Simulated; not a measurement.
# Ga2Se4CdAg, r2SCAN: a self-consistent calculation at fixed positions

Program: an electronic-structure code (development build), plane waves with its own PAW datasets. The cell is a crystal's, with a point defect. It was generated, and needn't be a real material.

## Input

Lengths are in Å, energies in eV and positions fractional. Keys for the starting density, mixing and convergence are left out.

```yaml
crystal:
  lattice:
    - [0.092221, 5.494791, -0.01213]
    - [5.319773, 0.092221, 0.054943]
    - [2.65285, 2.805239, -5.099683]
  atoms:
    - { symbol: Ga, position: [0.790393, 0.281149, 0.522364] }
    - { symbol: Se, position: [0.386619, 0.430177, 0.701528] }
    - { symbol: Se, position: [0.513983, 0.092179, 0.310351] }
    - { symbol: Se, position: [0.940885, 0.855614, 0.692804] }
    - { symbol: Se, position: [0.162784, 0.667343, 0.28511] }
    - { symbol: Ga, position: [0.453965, 0.477119, 0.028938] }
    - { symbol: Cd, position: [0.975974, 0.023064, 0.020453] }
    - { symbol: Ag, position: [0.966561, 0.484797, 0.9834] }
kpoints:
  mp_grid: { grid: [4, 4, 4], shift: [0.0, 0.5, 0.0] }
magnetization:
  spin_polarized: false
scf:
  occupations: { method: gaussian, width: 0.0687 }
  lower_state_search: "off"
hamiltonian:
  pseudopotentials: { kind: paw }
  xc: r2scan
basis:
  ecutwfc: 500
```

## Result

- Free energy: -45362.9239 eV per cell, -5670.3655 eV per atom (its zero depends on the PAW datasets)
- Energy extrapolated to zero smearing: -45362.9204 eV per cell
- Valence electrons: 129
- k-points at the start of the run: 32
- Spin: not polarised

Electrons near each atom are the smooth valence density's integral over a sphere (radii in Å: Ga 1.40, Se 1.40, Cd 1.40, Ag 1.40). The spheres may overlap, only waves up to 11 Å⁻¹ are summed, and the values aren't ionic charges.

| Atom | Electrons |
|---|---|
| Ga 1 | 12.29 |
| Se 2 | 15.46 |
| Se 3 | 15.27 |
| Se 4 | 15.55 |
| Se 5 | 15.31 |
| Ga 6 | 12.46 |
| Cd 7 | 19.11 |
| Ag 8 | 18.84 |

Long-wave Fourier components of the smooth valence density, as its integral over the cell times exp(-iG·r), in electrons:

| h k l | d, Å | Re | Im |
|---|---|---|---|
| 0 0 1 | 5.120 | 15.9 | -1.20 |
| 1 0 1 | 4.850 | 12.6 | 4.72 |
| 1 0 0 | 4.830 | 20.3 | -0.95 |
| 0 1 0 | 4.759 | -11.5 | -7.01 |
| 0 1 1 | 4.679 | -8.63 | -6.56 |
| 1 1 1 | 3.887 | -1.44 | -0.98 |
| 1 -1 0 | 3.756 | -0.60 | -4.27 |
| 1 1 0 | 3.114 | 22.5 | 33.7 |
| 1 1 2 | 3.079 | 17.4 | -53.7 |
| 1 -1 1 | 3.055 | 15.8 | 39.4 |
| 1 -1 -1 | 3.003 | 19.4 | -26.4 |
| 1 0 2 | 2.906 | 23.6 | 15.5 |
| 0 1 -1 | 2.900 | -8.62 | 10.6 |
| 1 0 -1 | 2.893 | 22.5 | -11.6 |

This state isn't known to be the ground state.
